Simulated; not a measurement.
# Al3InSb4, r2SCAN: a self-consistent calculation at fixed positions

Program: an electronic-structure code (development build), plane waves with its own PAW datasets. The cell is a crystal's, with a point defect. It was generated, and needn't be a real material.

## Input

Lengths are in Å, energies in eV and positions fractional. Keys for the starting density, mixing and convergence are left out.

```yaml
crystal:
  lattice:
    - [-6.219418, -0.005988, -0.059109]
    - [0.059109, -0.032672, 6.184817]
    - [3.145252, 6.193632, 3.089291]
  atoms:
    - { symbol: Al, position: [0.997688, 0.053485, 0.979672] }
    - { symbol: In, position: [0.45742, 0.488804, 0.961435] }
    - { symbol: Al, position: [0.742574, 0.755158, 0.481392] }
    - { symbol: Al, position: [0.26277, 0.262373, 0.464065] }
    - { symbol: Sb, position: [0.868611, 0.082987, 0.269563] }
    - { symbol: Sb, position: [0.392068, 0.628349, 0.280764] }
    - { symbol: Sb, position: [0.616222, 0.856245, 0.734546] }
    - { symbol: Sb, position: [0.098703, 0.403185, 0.729924] }
kpoints:
  mp_grid: { grid: [3, 3, 3], shift: [0.5, 0.5, 0.0] }
magnetization:
  spin_polarized: false
scf:
  occupations: { method: fermi_dirac }
  lower_state_search: "off"
hamiltonian:
  pseudopotentials: { kind: paw }
  xc: r2scan
basis:
  ecutwfc: 500
```

## Result

- Free energy: -33228.9710 eV per cell, -4153.6214 eV per atom (its zero depends on the PAW datasets)
- Energy extrapolated to zero smearing: -33228.9696 eV per cell
- Valence electrons: 82
- k-points at the start of the run: 14
- Spin: not polarised

Electrons near each atom are the smooth valence density's integral over a sphere (radii in Å: Al 1.40, In 1.40, Sb 1.40). The spheres may overlap, only waves up to 11 Å⁻¹ are summed, and the values aren't ionic charges.

| Atom | Electrons |
|---|---|
| Al 1 | 1.91 |
| In 2 | 11.63 |
| Al 3 | 2.44 |
| Al 4 | 1.97 |
| Sb 5 | 13.32 |
| Sb 6 | 13.35 |
| Sb 7 | 13.24 |
| Sb 8 | 13.47 |

Long-wave Fourier components of the smooth valence density, as its integral over the cell times exp(-iG·r), in electrons:

| h k l | d, Å | Re | Im |
|---|---|---|---|
| 0 0 1 | 6.207 | 1.88 | 2.41 |
| 1 0 -1 | 5.565 | -8.44 | -2.07 |
| 0 1 0 | 5.559 | -9.45 | 4.23 |
| 1 0 0 | 5.555 | -9.21 | -0.32 |
| 0 1 1 | 5.512 | -7.70 | -9.42 |
| 1 -1 -1 | 4.427 | 8.14 | 0.76 |
| 1 1 0 | 4.344 | 7.35 | 3.13 |
| 1 -1 0 | 3.615 | 11.5 | 42.2 |
| 1 -1 -2 | 3.594 | 12.4 | -42.9 |
| 1 1 -1 | 3.574 | 6.78 | 39.9 |
| 1 1 1 | 3.544 | 12.1 | -34.7 |
| 0 1 -1 | 3.456 | -6.87 | 3.95 |
| 1 0 -2 | 3.448 | -8.16 | 1.42 |
| 1 0 1 | 3.442 | -5.88 | -2.06 |

This state isn't known to be the ground state.
